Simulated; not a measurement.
# Mg2Na2O6P2, a composed functional: a self-consistent calculation at fixed positions

Program: an electronic-structure code (development build), plane waves with its own PAW datasets. The cell is a known structure type with other elements put in, then strained and with its atoms displaced. It was generated, and needn't be a real material.

## Input

Lengths are in Å, energies in eV and positions fractional. Keys for the starting density, mixing and convergence are left out.

```yaml
crystal:
  lattice:
    - [5.418208, 0.04807, -0.021781]
    - [2.66691, -4.746897, -0.040573]
    - [1.030011, -0.027831, -5.895552]
  atoms:
    - { symbol: Mg, position: [0.99969, 0.999388, 0.999596] }
    - { symbol: Mg, position: [0.99844, 0.000627, 0.499768] }
    - { symbol: Na, position: [0.337631, 0.326239, 0.744663] }
    - { symbol: Na, position: [0.662023, 0.670233, 0.253003] }
    - { symbol: O, position: [0.813158, 0.827185, 0.7983] }
    - { symbol: O, position: [0.358878, 0.821553, 0.701603] }
    - { symbol: O, position: [0.190359, 0.177057, 0.204378] }
    - { symbol: O, position: [0.639301, 0.183666, 0.294591] }
    - { symbol: O, position: [0.825065, 0.354879, 0.757574] }
    - { symbol: O, position: [0.184882, 0.631727, 0.247268] }
    - { symbol: P, position: [0.680244, 0.655031, 0.746509] }
    - { symbol: P, position: [0.325664, 0.341105, 0.257087] }
kpoints:
  mp_grid: { grid: [4, 4, 3], shift: [0.5, 0.5, 0.5] }
magnetization:
  spin_polarized: false
scf:
  occupations: { method: methfessel_paxton, width: 0.0631 }
  lower_state_search: "off"
hamiltonian:
  pseudopotentials: { kind: paw }
  xc:
    exchange: { pbe: { weight: 1.0, kappa: 1.013, mu: 0.147 } }
    correlation: pbe
basis:
  ecutwfc: 420
```

## Result

- Free energy: -11643.1878 eV per cell, -970.2656 eV per atom (its zero depends on the PAW datasets)
- Energy extrapolated to zero smearing: -11643.1874 eV per cell
- Valence electrons: 84
- k-points at the start of the run: 24
- Spin: not polarised

Electrons near each atom are the smooth valence density's integral over a sphere (radii in Å: Mg 1.40, Na 1.40, O 0.95, P 1.39). The spheres may overlap, only waves up to 11 Å⁻¹ are summed, and the values aren't ionic charges.

| Atom | Electrons |
|---|---|
| Mg 1 | 9.02 |
| Mg 2 | 8.98 |
| Na 3 | 8.31 |
| Na 4 | 8.31 |
| O 5 | 5.89 |
| O 6 | 5.81 |
| O 7 | 5.92 |
| O 8 | 5.86 |
| O 9 | 5.98 |
| O 10 | 6.03 |
| P 11 | 8.98 |
| P 12 | 9.63 |

Long-wave Fourier components of the smooth valence density, as its integral over the cell times exp(-iG·r), in electrons:

| h k l | d, Å | Re | Im |
|---|---|---|---|
| 0 0 1 | 5.891 | -0.39 | -0.01 |
| 0 1 0 | 4.770 | 8.24 | -0.52 |
| 1 0 0 | 4.694 | 7.45 | -0.07 |
| 1 1 0 | 4.617 | 7.58 | 0.14 |
| 1 0 1 | 3.971 | 0.46 | 0.96 |
| 1 1 1 | 3.951 | -0.03 | -0.04 |
| 0 1 1 | 3.730 | -0.61 | 0.74 |
| 0 1 -1 | 3.685 | 1.07 | -0.61 |
| 1 0 -1 | 3.431 | 5.00 | -0.15 |
| 1 1 -1 | 3.382 | -3.82 | -0.09 |
| 0 0 2 | 2.946 | -25.4 | 0.15 |
| 1 -1 0 | 2.755 | 21.2 | 0.33 |
| 1 2 0 | 2.708 | 20.9 | 0.05 |
| 1 1 2 | 2.684 | 12.2 | 0.17 |

This state isn't known to be the ground state.
